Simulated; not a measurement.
# Ge3CeBi2, HSE06: a self-consistent calculation at fixed positions

Program: an electronic-structure code (development build), plane waves with its own PAW datasets. The cell is a known structure type with other elements put in, at an estimated volume. It was generated, and needn't be a real material.

## Input

Lengths are in Å, energies in eV and positions fractional. Keys for the starting density, mixing and convergence are left out.

```yaml
crystal:
  lattice:
    - [2.445077, 4.234995, 0.0]
    - [-2.445077, 4.234995, 0.0]
    - [0.0, 0.0, 7.789234]
  atoms:
    - { symbol: Ge, position: [0.3333, 0.3334, 0.641] }
    - { symbol: Ge, position: [0.6667, 0.6666, 0.359] }
    - { symbol: Ge, position: [0.0, 0.0, 0.5] }
    - { symbol: Ce, position: [0.0, 0.0, 0.0] }
    - { symbol: Bi, position: [0.3333, 0.3334, 0.25062] }
    - { symbol: Bi, position: [0.6667, 0.6666, 0.74938] }
kpoints:
  mp_grid: { grid: [3, 3, 1], shift: [0, 0, 0] }
magnetization:
  spin_polarized: false
scf:
  occupations: { method: fermi_dirac }
hamiltonian:
  pseudopotentials: { kind: paw }
  xc: hse06
basis:
  ecutwfc: 420
```

## Result

The hybrid ran on the mesh above. Its free energy and density were then corrected to a 4×4×3 mesh, by adding the change that a PBE run showed between the two meshes.

- Free energy: -44265.2310 eV per cell, -7377.5385 eV per atom (its zero depends on the PAW datasets)
- Valence electrons: 84
- k-points at the start of the run: 4
- Spin: not polarised

Electrons near each atom are the smooth valence density's integral over a sphere (radii in Å: Ge 1.40, Ce 1.40, Bi 1.40). The spheres may overlap, only waves up to 11 Å⁻¹ are summed, and the values aren't ionic charges.

| Atom | Electrons |
|---|---|
| Ge 1 | 12.71 |
| Ge 2 | 12.71 |
| Ge 3 | 12.65 |
| Ce 4 | 9.15 |
| Bi 5 | 12.86 |
| Bi 6 | 12.86 |

Long-wave Fourier components of the smooth valence density, as its integral over the cell times exp(-iG·r), in electrons:

| h k l | d, Å | Re | Im |
|---|---|---|---|
| 0 0 1 | 7.789 | -19.6 | 0.00 |
| 0 1 0 | 4.235 | -3.63 | 0.00 |
| 1 0 0 | 4.235 | -3.61 | 0.00 |
| 1 1 0 | 4.235 | -3.61 | 0.00 |
| 0 0 2 | 3.895 | -6.86 | 0.00 |
| 0 1 1 | 3.721 | -0.16 | 0.00 |
| 0 1 -1 | 3.721 | 4.46 | 0.00 |
| 1 0 1 | 3.721 | -0.17 | 0.00 |
| 1 0 -1 | 3.721 | 4.46 | 0.00 |
| 1 1 1 | 3.721 | 4.46 | 0.00 |
| 1 1 -1 | 3.721 | -0.17 | 0.00 |
| 0 1 2 | 2.867 | 7.10 | 0.00 |
| 0 1 -2 | 2.867 | 38.7 | 0.00 |
| 1 0 2 | 2.867 | 7.08 | 0.00 |

This state isn't known to be the ground state.
